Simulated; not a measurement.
# Zr2O8Ge2, a composed functional: a self-consistent calculation at fixed positions

Program: an electronic-structure code (development build), plane waves with its own PAW datasets. The cell is strained, with displaced atoms. It was generated, and needn't be a real material.

## Input

Lengths are in Å, energies in eV and positions fractional. Keys for the starting density, mixing and convergence are left out.

```yaml
crystal:
  lattice:
    - [0.000566, 4.900983, 0.013772]
    - [4.981024, 0.000566, 0.009311]
    - [2.480702, 2.435845, -5.200508]
  atoms:
    - { symbol: Zr, position: [0.502051, 0.491135, 0.00614] }
    - { symbol: Zr, position: [0.234173, 0.751553, 0.50609] }
    - { symbol: O, position: [0.255826, 0.354777, 0.832325] }
    - { symbol: O, position: [0.087331, 0.155326, 0.346671] }
    - { symbol: O, position: [0.917489, 0.807751, 0.83242] }
    - { symbol: O, position: [0.564799, 0.510635, 0.334651] }
    - { symbol: O, position: [0.49393, 0.911639, 0.664676] }
    - { symbol: O, position: [0.652313, 0.094339, 0.169122] }
    - { symbol: O, position: [0.841933, 0.439799, 0.675458] }
    - { symbol: O, position: [0.167881, 0.735885, 0.174358] }
    - { symbol: Ge, position: [0.991017, 0.989649, 0.005742] }
    - { symbol: Ge, position: [0.753294, 0.259203, 0.498078] }
kpoints:
  mp_grid: { grid: [4, 4, 4], shift: [0.5, 0.5, 0.5] }
magnetization:
  spin_polarized: false
scf:
  occupations: { method: gaussian, width: 0.0184 }
  lower_state_search: "off"
hamiltonian:
  pseudopotentials: { kind: paw }
  xc:
    exchange: { pbe: { weight: 1.0, kappa: 1.163, mu: 0.1193 } }
    correlation: pbe
basis:
  ecutwfc: 420
```

## Result

- Free energy: -21219.5059 eV per cell, -1768.2922 eV per atom (its zero depends on the PAW datasets)
- Energy extrapolated to zero smearing: -21219.5059 eV per cell
- Valence electrons: 100
- k-points at the start of the run: 32
- Spin: not polarised

Electrons near each atom are the smooth valence density's integral over a sphere (radii in Å: Zr 1.40, O 0.95, Ge 1.40). The spheres may overlap, only waves up to 11 Å⁻¹ are summed, and the values aren't ionic charges.

| Atom | Electrons |
|---|---|
| Zr 1 | 10.14 |
| Zr 2 | 10.23 |
| O 3 | 5.73 |
| O 4 | 5.81 |
| O 5 | 5.79 |
| O 6 | 5.77 |
| O 7 | 5.74 |
| O 8 | 5.78 |
| O 9 | 5.77 |
| O 10 | 5.78 |
| Ge 11 | 14.48 |
| Ge 12 | 14.59 |

Long-wave Fourier components of the smooth valence density, as the integral over the cell of the density times exp(-iG·r), in electrons:

| h k l | d, Å | Re | Im |
|---|---|---|---|
| 0 0 1 | 5.212 | -0.61 | -0.30 |
| 0 1 0 | 4.501 | 2.32 | -2.89 |
| 0 1 1 | 4.488 | 2.82 | 3.38 |
| 1 0 0 | 4.445 | 5.33 | 4.48 |
| 1 0 1 | 4.426 | 3.48 | -2.51 |
| 1 1 1 | 3.494 | 0.23 | 0.57 |
| 1 -1 0 | 3.493 | -0.43 | -2.24 |
| 1 1 0 | 2.911 | 28.7 | 2.04 |
| 1 -1 -1 | 2.904 | 27.9 | 0.84 |
| 1 -1 1 | 2.900 | 29.0 | -0.77 |
| 1 1 2 | 2.893 | 29.8 | -0.17 |
| 0 1 -1 | 2.855 | 8.32 | 9.14 |
| 0 1 2 | 2.845 | 9.42 | -9.48 |
| 1 0 -1 | 2.842 | 7.07 | -7.46 |

This state isn't known to be the ground state.
